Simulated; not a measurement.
# F2S2Ho2, PBE: a self-consistent calculation at fixed positions

Program: an electronic-structure code (development build), plane waves with its own PAW datasets. The cell is strained, with displaced atoms. It was generated, and needn't be a real material.

## Input

Lengths are in Å, energies in eV and positions fractional. Keys for the starting density, mixing and convergence are left out.

```yaml
crystal:
  lattice:
    - [3.647656, -0.026034, 0.012843]
    - [-0.026034, 3.591787, -0.044051]
    - [0.023262, -0.07979, 6.770295]
  atoms:
    - { symbol: F, position: [0.693946, 0.247326, 0.003663] }
    - { symbol: F, position: [0.224643, 0.762432, 0.993792] }
    - { symbol: S, position: [0.251395, 0.263551, 0.639748] }
    - { symbol: S, position: [0.781849, 0.759419, 0.34072] }
    - { symbol: Ho, position: [0.275144, 0.246175, 0.249121] }
    - { symbol: Ho, position: [0.773522, 0.761093, 0.781371] }
kpoints:
  mp_grid: { grid: [5, 5, 3], shift: [0.5, 0.0, 0.5] }
magnetization:
  spin_polarized: false
scf:
  occupations: { method: fermi_dirac }
  lower_state_search: "off"
hamiltonian:
  pseudopotentials: { kind: paw }
  xc: pbe
basis:
  ecutwfc: 420
```

## Result

- Free energy: -26064.5149 eV per cell, -4344.0858 eV per atom (its zero depends on the PAW datasets)
- Energy extrapolated to zero smearing: -26063.8631 eV per cell
- Valence electrons: 68
- k-points at the start of the run: 38
- Spin: not polarised

Electrons near each atom are the smooth valence density's integral over a sphere (radii in Å: F 0.96, S 1.32, Ho 1.40). The spheres may overlap, only waves up to 11 Å⁻¹ are summed, and the values aren't ionic charges.

| Atom | Electrons |
|---|---|
| F 1 | 6.76 |
| F 2 | 6.76 |
| S 3 | 5.48 |
| S 4 | 5.51 |
| Ho 5 | 19.09 |
| Ho 6 | 19.02 |

Long-wave Fourier components of the smooth valence density, as its integral over the cell times exp(-iG·r), in electrons:

| h k l | d, Å | Re | Im |
|---|---|---|---|
| 0 0 1 | 6.769 | 11.0 | -0.63 |
| 1 0 0 | 3.647 | -0.59 | -0.36 |
| 0 1 0 | 3.591 | 1.88 | -0.07 |
| 0 0 2 | 3.384 | -18.5 | 5.41 |
| 1 0 1 | 3.220 | -23.6 | 6.57 |
| 0 1 -1 | 3.204 | 24.3 | 2.68 |
| 1 0 -1 | 3.202 | 21.6 | -1.10 |
| 0 1 1 | 3.141 | -22.5 | 3.21 |
| 1 -1 0 | 2.577 | 18.2 | -6.08 |
| 1 1 0 | 2.541 | -17.6 | 7.03 |
| 0 1 -2 | 2.493 | 8.00 | -0.14 |
| 1 0 2 | 2.489 | -8.15 | 1.38 |
| 1 0 -2 | 2.473 | 6.40 | -0.94 |
| 0 1 2 | 2.434 | -8.85 | 1.02 |

This state isn't known to be the ground state.
